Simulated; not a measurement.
# Sn2Rb4Au7, PBE: a self-consistent calculation at fixed positions

Program: an electronic-structure code (development build), plane waves with its own PAW datasets. The cell is a slab in vacuum. It was generated, and needn't be a real material.

## Input

Lengths are in Å, energies in eV and positions fractional. Keys for the starting density, mixing and convergence are left out.

```yaml
crystal:
  lattice:
    - [6.890301, 0.0, 0.0]
    - [-3.403647, -5.940942, 0.0]
    - [0.0, 0.0, 18.654279]
  atoms:
    - { symbol: Sn, position: [0.567527, 0.431175, 0.030085] }
    - { symbol: Sn, position: [0.55994, 0.432186, 0.188439] }
    - { symbol: Rb, position: [0.232815, 0.768784, 0.077481] }
    - { symbol: Rb, position: [0.888606, 0.090009, 0.141261] }
    - { symbol: Au, position: [0.213161, 0.761172, 0.37722] }
    - { symbol: Au, position: [0.360796, 0.62146, 0.255384] }
    - { symbol: Au, position: [0.954696, 0.624974, 0.254133] }
    - { symbol: Au, position: [0.363641, 0.026589, 0.254395] }
    - { symbol: Au, position: [0.080552, 0.904793, 0.5021] }
    - { symbol: Au, position: [0.088267, 0.49296, 0.501378] }
    - { symbol: Au, position: [0.487492, 0.889436, 0.500586] }
    - { symbol: Rb, position: [0.554481, 0.424947, 0.410061] }
    - { symbol: Rb, position: [0.892143, 0.097002, 0.351027] }
kpoints:
  mp_grid: { grid: [3, 3, 1], shift: [0.5, 0.0, 0.0] }
magnetization:
  spin_polarized: false
scf:
  occupations: { method: fermi_dirac }
  lower_state_search: "off"
hamiltonian:
  pseudopotentials: { kind: paw }
  xc: pbe
basis:
  ecutwfc: 420
```

## Result

- Free energy: -117162.8464 eV per cell, -9012.5266 eV per atom (its zero depends on the PAW datasets)
- Energy extrapolated to zero smearing: -117162.6736 eV per cell
- Valence electrons: 197
- k-points at the start of the run: 5
- Spin: not polarised

Electrons near each atom are the smooth valence density's integral over a sphere (radii in Å: Sn 1.40, Rb 1.40, Au 1.40). The spheres may overlap, only waves up to 11 Å⁻¹ are summed, and the values aren't ionic charges.

| Atom | Electrons |
|---|---|
| Sn 1 | 12.09 |
| Sn 2 | 12.32 |
| Rb 3 | 7.44 |
| Rb 4 | 7.44 |
| Au 5 | 17.78 |
| Au 6 | 17.85 |
| Au 7 | 17.84 |
| Au 8 | 17.84 |
| Au 9 | 17.67 |
| Au 10 | 17.69 |
| Au 11 | 17.70 |
| Rb 12 | 7.44 |
| Rb 13 | 7.45 |

Long-wave Fourier components of the smooth valence density, as its integral over the cell times exp(-iG·r), in electrons:

| h k l | d, Å | Re | Im |
|---|---|---|---|
| 0 0 1 | 18.654 | -52.0 | -107 |
| 0 0 2 | 9.327 | 7.29 | 6.66 |
| 0 0 3 | 6.218 | -33.6 | 17.7 |
| 1 0 0 | 5.979 | -6.77 | -41.5 |
| 1 -1 0 | 5.942 | -35.3 | -24.0 |
| 0 1 0 | 5.941 | -11.8 | 42.5 |
| 1 0 1 | 5.693 | -44.6 | 38.9 |
| 1 0 -1 | 5.693 | -1.32 | 18.6 |
| 1 -1 1 | 5.662 | 14.3 | 7.60 |
| 1 -1 -1 | 5.662 | 50.3 | -26.2 |
| 0 1 1 | 5.661 | 2.86 | -17.0 |
| 0 1 -1 | 5.661 | -40.4 | -41.9 |
| 1 0 2 | 5.033 | 24.0 | 6.39 |
| 1 0 -2 | 5.033 | -3.59 | -9.10 |

This state isn't known to be the ground state.
